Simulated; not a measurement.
# Mo2C3Er2, PBE: a self-consistent calculation at fixed positions

Program: an electronic-structure code (development build), plane waves with its own PAW datasets. The cell matches entry 1521829 of the Crystallography Open Database, at 1.047 times its volume per atom.

## Input

Lengths are in Å, energies in eV and positions fractional. Keys for the starting density, mixing and convergence are left out.

```yaml
crystal:
  lattice:
    - [0.0, 3.359762, 0.0]
    - [5.868516, -1.679881, 0.0]
    - [2.077401, 0.0, -5.333745]
  atoms:
    - { symbol: Mo, position: [0.1516, 0.3032, 0.6722] }
    - { symbol: Mo, position: [0.8484, 0.6968, 0.3278] }
    - { symbol: C, position: [0.0, 0.0, 0.0] }
    - { symbol: Er, position: [0.3896, 0.7792, 0.8278] }
    - { symbol: Er, position: [0.6104, 0.2208, 0.1722] }
    - { symbol: C, position: [0.7511, 0.5022, 0.7382] }
    - { symbol: C, position: [0.2489, 0.4978, 0.2618] }
kpoints:
  mp_grid: { grid: [6, 4, 4], shift: [0.5, 0.5, 0.5] }
magnetization:
  spin_polarized: false
scf:
  occupations: { method: fermi_dirac }
  lower_state_search: "off"
hamiltonian:
  pseudopotentials: { kind: paw }
  xc: pbe
basis:
  ecutwfc: 420
```

## Result

- Free energy: -34838.4918 eV per cell, -4976.9274 eV per atom (its zero depends on the PAW datasets)
- Energy extrapolated to zero smearing: -34837.9638 eV per cell
- Valence electrons: 84
- k-points at the start of the run: 48
- Spin: not polarised

Electrons near each atom are the smooth valence density's integral over a sphere (radii in Å: Mo 1.40, C 1.06, Er 1.40). The spheres may overlap, only waves up to 11 Å⁻¹ are summed, and the values aren't ionic charges.

| Atom | Electrons |
|---|---|
| Mo 1 | 12.86 |
| Mo 2 | 12.86 |
| C 3 | 3.85 |
| Er 4 | 20.13 |
| Er 5 | 20.13 |
| C 6 | 3.82 |
| C 7 | 3.82 |

Long-wave Fourier components of the smooth valence density, as its integral over the cell times exp(-iG·r), in electrons:

| h k l | d, Å | Re | Im |
|---|---|---|---|
| 0 1 0 | 5.468 | -4.07 | 0.00 |
| 0 0 1 | 5.334 | 10.1 | 0.00 |
| 0 1 1 | 4.783 | -3.44 | 0.00 |
| 0 1 -1 | 3.271 | 20.9 | 0.00 |
| 1 0 0 | 3.212 | -11.1 | 0.00 |
| 1 -1 0 | 3.212 | -11.1 | 0.00 |
| 0 2 1 | 2.897 | -22.0 | 0.00 |
| 1 0 1 | 2.891 | 10.1 | 0.00 |
| 1 -1 -1 | 2.891 | 10.1 | 0.00 |
| 0 1 2 | 2.837 | -27.5 | 0.00 |
| 0 2 0 | 2.734 | -29.8 | 0.00 |
| 0 0 2 | 2.667 | -24.4 | 0.00 |
| 1 0 -1 | 2.630 | -31.5 | 0.00 |
| 1 -1 1 | 2.630 | -31.5 | 0.00 |

This state isn't known to be the ground state.
